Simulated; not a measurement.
# MnCoO2, r2SCANh: a self-consistent calculation at fixed positions

Program: an electronic-structure code (development build), plane waves with its own PAW datasets. The cell is a known structure type with other elements put in, at an estimated volume. It was generated, and needn't be a real material.

## Input

Lengths are in Å, energies in eV and positions fractional. Keys for the starting density, mixing and convergence are left out.

```yaml
crystal:
  lattice:
    - [1.42491568, 2.46802455, 0.0]
    - [-1.42491568, 2.46802455, 0.0]
    - [0.0, -1.64535004, 5.97012338]
  atoms:
    - { symbol: Mn, position: [0.0, 0.0, 0.0], spin: 3.15 }
    - { symbol: Co, position: [0.5, 0.5, 0.5], spin: 2.1 }
    - { symbol: O, position: [0.11215, 0.11215, 0.33645] }
    - { symbol: O, position: [0.88785, 0.88785, 0.66355] }
  symmetry: { detect: false, time_reversal: true }
kpoints:
  mp_grid: { grid: [7, 7, 3], shift: [0, 0, 0] }
magnetization:
  spin_polarized: true
scf:
  occupations: { method: cold, width: 0.1155 }
hamiltonian:
  pseudopotentials: { kind: paw }
  xc: r2scanh
basis:
  ecutwfc: 500
```

## Result

- Free energy: -10170.5343 eV per cell, -2542.6336 eV per atom (its zero depends on the PAW datasets)
- Valence electrons: 44
- Spin: collinear
- Total spin moment of the cell: about 4.0 μB

Electrons near each atom are the smooth valence density's integral over a sphere (radii in Å: Mn 1.40, Co 1.39, O 0.95). The spheres may overlap, only waves up to 11 Å⁻¹ are summed, and the values aren't ionic charges. The spin moments are the program's own, from other spheres that don't overlap.

| Atom | Electrons | Spin moment, μB |
|---|---|---|
| Mn 1 | 14.33 | 3.54 |
| Co 2 | 17.82 | 0.03 |
| O 3 | 5.79 | -0.01 |
| O 4 | 5.79 | -0.02 |

Long-wave Fourier components of the smooth valence density, as its integral over the cell times exp(-iG·r), in electrons:

| h k l | d, Å | Re | Im |
|---|---|---|---|
| 0 0 1 | 5.970 | -7.84 | 0.00 |
| 0 0 2 | 2.985 | 18.6 | -0.01 |
| 0 1 0 | 2.445 | 3.67 | 0.05 |
| 1 0 0 | 2.445 | 3.67 | 0.05 |
| 1 1 -1 | 2.445 | 3.67 | -0.05 |
| 0 1 -1 | 2.379 | 20.9 | 0.04 |
| 1 0 -1 | 2.379 | 20.9 | 0.04 |
| 1 1 0 | 2.379 | 20.9 | -0.04 |
| 0 1 1 | 2.161 | 12.0 | 0.04 |
| 1 0 1 | 2.161 | 12.0 | 0.04 |
| 1 1 -2 | 2.161 | 12.0 | -0.04 |
| 0 1 -2 | 2.032 | -7.76 | 0.03 |
| 1 0 -2 | 2.032 | -7.76 | 0.03 |
| 1 1 1 | 2.032 | -7.76 | -0.03 |

This state isn't known to be the ground state. A hybrid can settle in a wrong state on a partly filled d or f shell, so these values are doubtful.
